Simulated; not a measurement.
# Cs2La2Zn2Te6, PBE: a self-consistent calculation at fixed positions

Program: an electronic-structure code (development build), plane waves with its own PAW datasets. The cell is a slab in vacuum. It was generated, and needn't be a real material.

## Input

Lengths are in Å, energies in eV and positions fractional. Keys for the starting density, mixing and convergence are left out.

```yaml
crystal:
  lattice:
    - [8.641215, 0.0, 0.0]
    - [1.170529, -4.269311, 0.0]
    - [0.0, 0.0, 26.85222395]
  atoms:
    - { symbol: Cs, position: [0.527643, 0.758135, 0.45219319] }
    - { symbol: Cs, position: [0.507421, 0.310926, 0.66843163] }
    - { symbol: La, position: [0.003719, 0.035585, 0.56316221] }
    - { symbol: La, position: [0.011667, 0.018925, 0.33757018] }
    - { symbol: Zn, position: [0.080923, 0.443017, 0.45361418] }
    - { symbol: Zn, position: [0.945364, 0.587847, 0.68345266] }
    - { symbol: Te, position: [0.258601, 0.414011, 0.53183876] }
    - { symbol: Te, position: [0.754408, 0.619261, 0.31654734] }
    - { symbol: Te, position: [0.768841, 0.67838, 0.58309289] }
    - { symbol: Te, position: [0.27902, 0.360989, 0.36533792] }
    - { symbol: Te, position: [0.883749, 0.071972, 0.45284352] }
    - { symbol: Te, position: [0.149581, 0.962688, 0.66872281] }
kpoints:
  mp_grid: { grid: [2, 4, 1], shift: [0.5, 0.0, 0.0] }
magnetization:
  spin_polarized: false
scf:
  occupations: { method: cold, width: 0.0111 }
  lower_state_search: "off"
hamiltonian:
  pseudopotentials: { kind: paw }
  xc: pbe
efield:
  axis: 3
  dipole_correction: true
  amplitude: 0.122
basis:
  ecutwfc: 420
```

## Result

- Free energy: -72369.8575 eV per cell, -6030.8215 eV per atom (its zero depends on the PAW datasets)
- Energy extrapolated to zero smearing: -72369.8572 eV per cell
- Valence electrons: 160
- k-points at the start of the run: 4
- Spin: not polarised

Electrons near each atom are the smooth valence density's integral over a sphere (radii in Å: Cs 1.40, La 1.40, Zn 1.40, Te 1.40). The spheres may overlap, only waves up to 11 Å⁻¹ are summed, and the values aren't ionic charges.

| Atom | Electrons |
|---|---|
| Cs 1 | 6.70 |
| Cs 2 | 6.69 |
| La 3 | 8.27 |
| La 4 | 8.16 |
| Zn 5 | 11.15 |
| Zn 6 | 10.91 |
| Te 7 | 14.23 |
| Te 8 | 14.10 |
| Te 9 | 14.23 |
| Te 10 | 14.11 |
| Te 11 | 14.20 |
| Te 12 | 14.14 |

Long-wave Fourier components of the smooth valence density, as the integral over the cell of the density times exp(-iG·r), in electrons:

| h k l | d, Å | Re | Im |
|---|---|---|---|
| 0 0 1 | 26.852 | -114 | 1.32 |
| 0 0 2 | 13.426 | 21.7 | 0.04 |
| 0 0 3 | 8.951 | 32.1 | -2.98 |
| 1 0 0 | 8.334 | 42.6 | -2.81 |
| 1 0 1 | 7.959 | -23.9 | 9.91 |
| 1 0 -1 | 7.959 | -36.4 | -0.62 |
| 1 0 2 | 7.081 | 6.41 | -9.60 |
| 1 0 -2 | 7.081 | 5.22 | -2.52 |
| 0 0 4 | 6.713 | -16.3 | 3.62 |
| 1 0 3 | 6.099 | -6.61 | -1.55 |
| 1 0 -3 | 6.099 | 20.1 | 6.15 |
| 0 0 5 | 5.370 | -23.4 | -0.55 |
| 1 0 4 | 5.228 | 12.5 | 11.1 |
| 1 0 -4 | 5.228 | -12.9 | -7.42 |

This state isn't known to be the ground state.
